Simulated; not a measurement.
# S2F8Mn2, a composed functional: a self-consistent calculation at fixed positions

Program: an electronic-structure code (development build), plane waves with its own PAW datasets. The cell is a known structure type with other elements put in, at an estimated volume. It was generated, and needn't be a real material.

## Input

Lengths are in Å, energies in eV and positions fractional. Keys for the starting density, mixing and convergence are left out.

```yaml
crystal:
  lattice:
    - [2.814498, 4.299498, 0.0]
    - [2.814498, -4.299498, 0.0]
    - [0.0, 0.0, -7.318658]
  atoms:
    - { symbol: S, position: [0.35, 0.65, 0.75] }
    - { symbol: S, position: [0.65, 0.35, 0.25] }
    - { symbol: F, position: [0.25, 0.75, 0.942] }
    - { symbol: F, position: [0.75, 0.25, 0.442] }
    - { symbol: F, position: [0.75, 0.25, 0.058] }
    - { symbol: F, position: [0.25, 0.75, 0.558] }
    - { symbol: Mn, position: [0.0, 0.0, 0.0] }
    - { symbol: Mn, position: [0.0, 0.0, 0.5] }
    - { symbol: F, position: [0.719, 0.781, 0.75] }
    - { symbol: F, position: [0.281, 0.219, 0.25] }
    - { symbol: F, position: [0.781, 0.719, 0.25] }
    - { symbol: F, position: [0.219, 0.281, 0.75] }
kpoints:
  mp_grid: { grid: [4, 4, 3], shift: [0.5, 0.5, 0.0] }
magnetization:
  spin_polarized: false
scf:
  occupations: { method: fermi_dirac }
  lower_state_search: "off"
hamiltonian:
  pseudopotentials: { kind: paw }
  xc:
    exchange: { pbe: { weight: 1.0, kappa: 1.112, mu: 0.1109 } }
    correlation: { pbe: { weight: 1.0, beta: 0.0597 } }
basis:
  ecutwfc: 420
```

## Result

- Free energy: -15849.1137 eV per cell, -1320.7595 eV per atom (its zero depends on the PAW datasets)
- Energy extrapolated to zero smearing: -15848.7173 eV per cell
- Valence electrons: 98
- k-points at the start of the run: 12
- Spin: not polarised

Electrons near each atom are the smooth valence density's integral over a sphere (radii in Å: S 1.32, F 0.96, Mn 1.40). The spheres may overlap, only waves up to 11 Å⁻¹ are summed, and the values aren't ionic charges.

| Atom | Electrons |
|---|---|
| S 1 | 6.99 |
| S 2 | 6.99 |
| F 3 | 6.76 |
| F 4 | 6.76 |
| F 5 | 6.76 |
| F 6 | 6.76 |
| Mn 7 | 14.02 |
| Mn 8 | 14.02 |
| F 9 | 6.72 |
| F 10 | 6.72 |
| F 11 | 6.72 |
| F 12 | 6.72 |

Long-wave Fourier components of the smooth valence density, as its integral over the cell times exp(-iG·r), in electrons:

| h k l | d, Å | Re | Im |
|---|---|---|---|
| 0 1 0 | 4.710 | 20.6 | 0.00 |
| 1 0 0 | 4.710 | 20.6 | 0.00 |
| 1 -1 0 | 4.300 | 20.4 | 0.00 |
| 0 1 1 | 3.961 | -14.0 | 0.00 |
| 0 1 -1 | 3.961 | 14.0 | 0.00 |
| 1 0 1 | 3.961 | 14.0 | 0.00 |
| 1 0 -1 | 3.961 | -14.0 | 0.00 |
| 1 -1 1 | 3.707 | -14.9 | 0.00 |
| 1 -1 -1 | 3.707 | 14.9 | 0.00 |
| 0 0 2 | 3.659 | 10.8 | 0.00 |
| 0 1 2 | 2.890 | 23.0 | 0.00 |
| 0 1 -2 | 2.890 | 23.0 | 0.00 |
| 1 0 2 | 2.890 | 23.0 | 0.00 |
| 1 0 -2 | 2.890 | 23.0 | 0.00 |

This state isn't known to be the ground state.
